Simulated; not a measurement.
# Cm2As2, PBE +U: a self-consistent calculation at fixed positions

Program: an electronic-structure code (development build), plane waves with its own PAW datasets. The cell is a known structure type with other elements put in, at an estimated volume. It was generated, and needn't be a real material.

## Input

Lengths are in Å, energies in eV and positions fractional. Keys for the starting density, mixing and convergence are left out.

```yaml
crystal:
  lattice:
    - [5.94035117, 2.97017558, 2.97017558]
    - [2.97017558, 5.94035117, 2.97017558]
    - [2.97017558, 2.97017558, 5.94035117]
  atoms:
    - { symbol: Cm, position: [0.0, 0.0, 0.0], spin: 7.0 }
    - { symbol: Cm, position: [0.5, 0.5, 0.5], spin: 7.0 }
    - { symbol: As, position: [0.25, 0.25, 0.25] }
    - { symbol: As, position: [0.75, 0.75, 0.75] }
kpoints:
  mp_grid: { grid: [5, 5, 5], shift: [0.0, 0.0, 0.0] }
magnetization:
  spin_polarized: true
scf:
  occupations: { method: fermi_dirac, width: 0.0178 }
hamiltonian:
  pseudopotentials: { kind: paw }
  xc: pbe
  hubbard:
    projectors: all-electron-ortho-atomic
    sites: [{ species: Cm, l: f, u_eff: 2.69 }]
basis:
  ecutwfc: 420
```

## Result

- Free energy: -42105.7711 eV per cell, -10526.4428 eV per atom (its zero depends on the PAW datasets)
- Energy extrapolated to zero smearing: -42105.7709 eV per cell
- Valence electrons: 66
- k-points at the start of the run: 19
- Spin: collinear
- Total spin moment of the cell: about 14.0 μB

Electrons near each atom are the smooth valence density's integral over a sphere (radii in Å: Cm 1.40, As 1.40). The spheres may overlap, only waves up to 11 Å⁻¹ are summed, and the values aren't ionic charges. The spin moments are the program's own, from other spheres that don't overlap.

| Atom | Electrons | Spin moment, μB |
|---|---|---|
| Cm 1 | 15.30 | 6.81 |
| Cm 2 | 15.30 | 6.81 |
| As 3 | 14.27 | -0.12 |
| As 4 | 14.27 | -0.12 |

Long-wave Fourier components of the smooth valence density, as its integral over the cell times exp(-iG·r), in electrons:

| h k l | d, Å | Re | Im |
|---|---|---|---|
| 0 1 1 | 3.430 | -0.45 | 0.00 |
| 1 1 0 | 3.430 | -0.45 | 0.00 |
| 1 0 1 | 3.430 | -0.45 | 0.00 |
| 2 2 2 | 3.430 | -0.43 | 0.00 |
| 1 2 1 | 2.970 | 38.9 | 0.00 |
| 2 1 1 | 2.970 | 38.9 | 0.00 |
| 1 1 2 | 2.970 | 38.9 | 0.00 |
| 1 -1 0 | 2.100 | 26.8 | 0.00 |
| 1 0 -1 | 2.100 | 26.8 | 0.00 |
| 0 1 -1 | 2.100 | 26.8 | 0.00 |
| 2 3 3 | 2.100 | 26.8 | 0.00 |
| 3 3 2 | 2.100 | 26.8 | 0.00 |
| 3 2 3 | 2.100 | 26.8 | 0.00 |
| 0 2 0 | 1.791 | -3.74 | 0.00 |

This state isn't known to be the ground state. An open f shell has many self-consistent states, and a run often ends in a higher one.
